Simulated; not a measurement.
# ZrF6Pd3, PBE: a self-consistent calculation at fixed positions

Program: an electronic-structure code (development build), plane waves with its own PAW datasets. The system is an isolated atom, molecule or cluster in a periodic box.

## Input

Lengths are in Å, energies in eV and positions fractional. Keys for the starting density, mixing and convergence are left out.

```yaml
crystal:
  lattice:
    - [15.188133, 0.0, 0.0]
    - [0.0, 15.188133, 0.0]
    - [0.0, 0.0, 15.188133]
  atoms:
    - { symbol: Zr, position: [0.5, 0.5, 0.5] }
    - { symbol: F, position: [0.542376952, 0.405136166, 0.414380672] }
    - { symbol: F, position: [0.457623048, 0.594863834, 0.585619328] }
    - { symbol: F, position: [0.60334305, 0.489267497, 0.585619328] }
    - { symbol: F, position: [0.439033902, 0.415868493, 0.585619328] }
    - { symbol: F, position: [0.39665695, 0.510732503, 0.414380672] }
    - { symbol: F, position: [0.560966098, 0.584131507, 0.414380672] }
    - { symbol: Pd, position: [0.5, 0.681905733, 0.64761953] }
    - { symbol: Pd, position: [0.342464862, 0.409046982, 0.64761953] }
    - { symbol: Pd, position: [0.657535138, 0.590953018, 0.35238047] }
kpoints:
  mp_grid: { grid: [1, 1, 1], shift: [0.0, 0.0, 0.0] }
magnetization:
  spin_polarized: false
scf:
  occupations: { method: fermi_dirac }
  lower_state_search: "off"
hamiltonian:
  pseudopotentials: { kind: paw }
  xc: pbe
basis:
  ecutwfc: 420
```

## Result

- Free energy: -29946.3939 eV per cell, -2994.6394 eV per atom (its zero depends on the PAW datasets)
- Energy extrapolated to zero smearing: -29946.1834 eV per cell
- Valence electrons: 108
- k-points at the start of the run: 1
- Spin: not polarised

Electrons near each atom are the smooth valence density's integral over a sphere (radii in Å: Zr 1.40, F 0.96, Pd 1.40). The spheres may overlap, only waves up to 11 Å⁻¹ are summed, and the values aren't ionic charges.

| Atom | Electrons |
|---|---|
| Zr 1 | 10.34 |
| F 2 | 6.67 |
| F 3 | 6.88 |
| F 4 | 6.68 |
| F 5 | 6.87 |
| F 6 | 6.67 |
| F 7 | 6.87 |
| Pd 8 | 17.49 |
| Pd 9 | 17.48 |
| Pd 10 | 17.47 |

Long-wave Fourier components of the smooth valence density, as its integral over the cell times exp(-iG·r), in electrons:

| h k l | d, Å | Re | Im |
|---|---|---|---|
| 0 0 1 | 15.188 | -79.2 | 13.9 |
| 0 1 0 | 15.188 | -86.0 | 15.8 |
| 1 0 0 | 15.188 | -86.0 | 0.00 |
| 0 1 1 | 10.740 | 67.2 | -15.0 |
| 0 1 -1 | 10.740 | 62.4 | -3.62 |
| 1 0 1 | 10.740 | 87.7 | -13.6 |
| 1 0 -1 | 10.740 | 41.8 | 13.6 |
| 1 1 0 | 10.740 | 52.0 | -15.5 |
| 1 -1 0 | 10.740 | 82.7 | 15.5 |
| 1 1 1 | 8.769 | -57.3 | 14.7 |
| 1 1 -1 | 8.769 | -29.5 | 3.58 |
| 1 -1 1 | 8.769 | -84.2 | -3.55 |
| 1 -1 -1 | 8.769 | -38.9 | -14.7 |
| 0 0 2 | 7.594 | 15.8 | -15.7 |

This state isn't known to be the ground state.
